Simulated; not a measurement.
# Cd8Sc8Pd4Pb2Sb2, r2SCAN: a self-consistent calculation at fixed positions

Program: an electronic-structure code (development build), plane waves with its own PAW datasets. The cell is a stack of two films. It was generated, and needn't be a real material.

## Input

Lengths are in Å, energies in eV and positions fractional. Keys for the starting density, mixing and convergence are left out.

```yaml
crystal:
  lattice:
    - [5.621259, -0.095444, 0.096803]
    - [-1.080224, -5.787987, -0.097093]
    - [0.311215, 0.244438, 18.274782]
  atoms:
    - { symbol: Cd, position: [0.68528, 0.742274, 0.200677] }
    - { symbol: Cd, position: [0.565776, 0.460375, 0.544858] }
    - { symbol: Cd, position: [0.22974, 0.253337, 0.133993] }
    - { symbol: Cd, position: [0.140566, 0.921878, 0.485656] }
    - { symbol: Sc, position: [0.150017, 0.672254, 0.099374] }
    - { symbol: Sc, position: [0.058772, 0.432602, 0.445171] }
    - { symbol: Sc, position: [0.7671, 0.228917, 0.242494] }
    - { symbol: Sc, position: [0.65561, 0.997101, 0.585693] }
    - { symbol: Cd, position: [0.265521, 0.430511, 0.267438] }
    - { symbol: Cd, position: [0.204011, 0.159621, 0.611193] }
    - { symbol: Cd, position: [0.596268, 0.543228, 0.073655] }
    - { symbol: Cd, position: [0.500005, 0.21607, 0.408421] }
    - { symbol: Sc, position: [0.802705, 0.062665, 0.055751] }
    - { symbol: Sc, position: [0.674221, 0.786683, 0.398557] }
    - { symbol: Sc, position: [0.100341, 0.843084, 0.286024] }
    - { symbol: Sc, position: [0.991788, 0.625974, 0.625597] }
    - { symbol: Pd, position: [0.14968, 0.920106, 0.853565] }
    - { symbol: Pd, position: [0.863679, 0.024468, 0.752022] }
    - { symbol: Pd, position: [0.444347, 0.644895, 0.774021] }
    - { symbol: Pd, position: [0.824502, 0.524704, 0.930371] }
    - { symbol: Pb, position: [0.2725, 0.427268, 0.915188] }
    - { symbol: Pb, position: [0.938283, 0.569189, 0.772119] }
    - { symbol: Sb, position: [0.655152, 0.998353, 0.8838] }
    - { symbol: Sb, position: [0.38175, 0.154899, 0.749109] }
kpoints:
  mp_grid: { grid: [3, 3, 1], shift: [0.0, 0.5, 0.0] }
magnetization:
  spin_polarized: false
scf:
  occupations: { method: fermi_dirac }
  lower_state_search: "off"
hamiltonian:
  pseudopotentials: { kind: paw }
  xc: r2scan
basis:
  ecutwfc: 500
```

## Result

- Free energy: -148053.0578 eV per cell, -6168.8774 eV per atom (its zero depends on the PAW datasets)
- Energy extrapolated to zero smearing: -148052.7053 eV per cell
- Valence electrons: 378
- k-points at the start of the run: 5
- Spin: not polarised

Electrons near each atom are the smooth valence density's integral over a sphere (radii in Å: Cd 1.40, Sc 1.40, Pd 1.40, Pb 1.40, Sb 1.40). The spheres may overlap, only waves up to 11 Å⁻¹ are summed, and the values aren't ionic charges.

| Atom | Electrons |
|---|---|
| Cd 1 | 18.90 |
| Cd 2 | 18.86 |
| Cd 3 | 18.94 |
| Cd 4 | 18.88 |
| Sc 5 | 9.35 |
| Sc 6 | 9.25 |
| Sc 7 | 9.27 |
| Sc 8 | 9.29 |
| Cd 9 | 18.89 |
| Cd 10 | 18.95 |
| Cd 11 | 18.95 |
| Cd 12 | 18.84 |
| Sc 13 | 9.24 |
| Sc 14 | 9.28 |
| Sc 15 | 9.34 |
| Sc 16 | 9.39 |
| Pd 17 | 17.40 |
| Pd 18 | 17.32 |
| Pd 19 | 17.24 |
| Pd 20 | 17.16 |
| Pb 21 | 11.96 |
| Pb 22 | 12.19 |
| Sb 23 | 13.03 |
| Sb 24 | 13.10 |

Long-wave Fourier components of the smooth valence density, as its integral over the cell times exp(-iG·r), in electrons:

| h k l | d, Å | Re | Im |
|---|---|---|---|
| 0 0 1 | 18.262 | 0.03 | 17.7 |
| 0 0 2 | 9.131 | -17.3 | -1.00 |
| 0 0 3 | 6.087 | -56.5 | -5.70 |
| 0 1 0 | 5.804 | -12.7 | -6.51 |
| 0 1 -1 | 5.576 | -18.0 | -9.69 |
| 1 0 0 | 5.542 | -9.04 | -11.7 |
| 0 1 1 | 5.488 | -32.3 | 46.3 |
| 1 0 1 | 5.346 | 5.14 | 33.6 |
| 1 0 -1 | 5.261 | 5.91 | 6.96 |
| 0 1 -2 | 4.960 | 0.34 | -23.8 |
| 0 1 2 | 4.838 | -24.6 | 0.34 |
| 1 0 2 | 4.799 | -9.85 | 10.9 |
| 1 0 -2 | 4.678 | -5.05 | 9.52 |
| 0 0 4 | 4.565 | 0.71 | -14.1 |

This state isn't known to be the ground state.
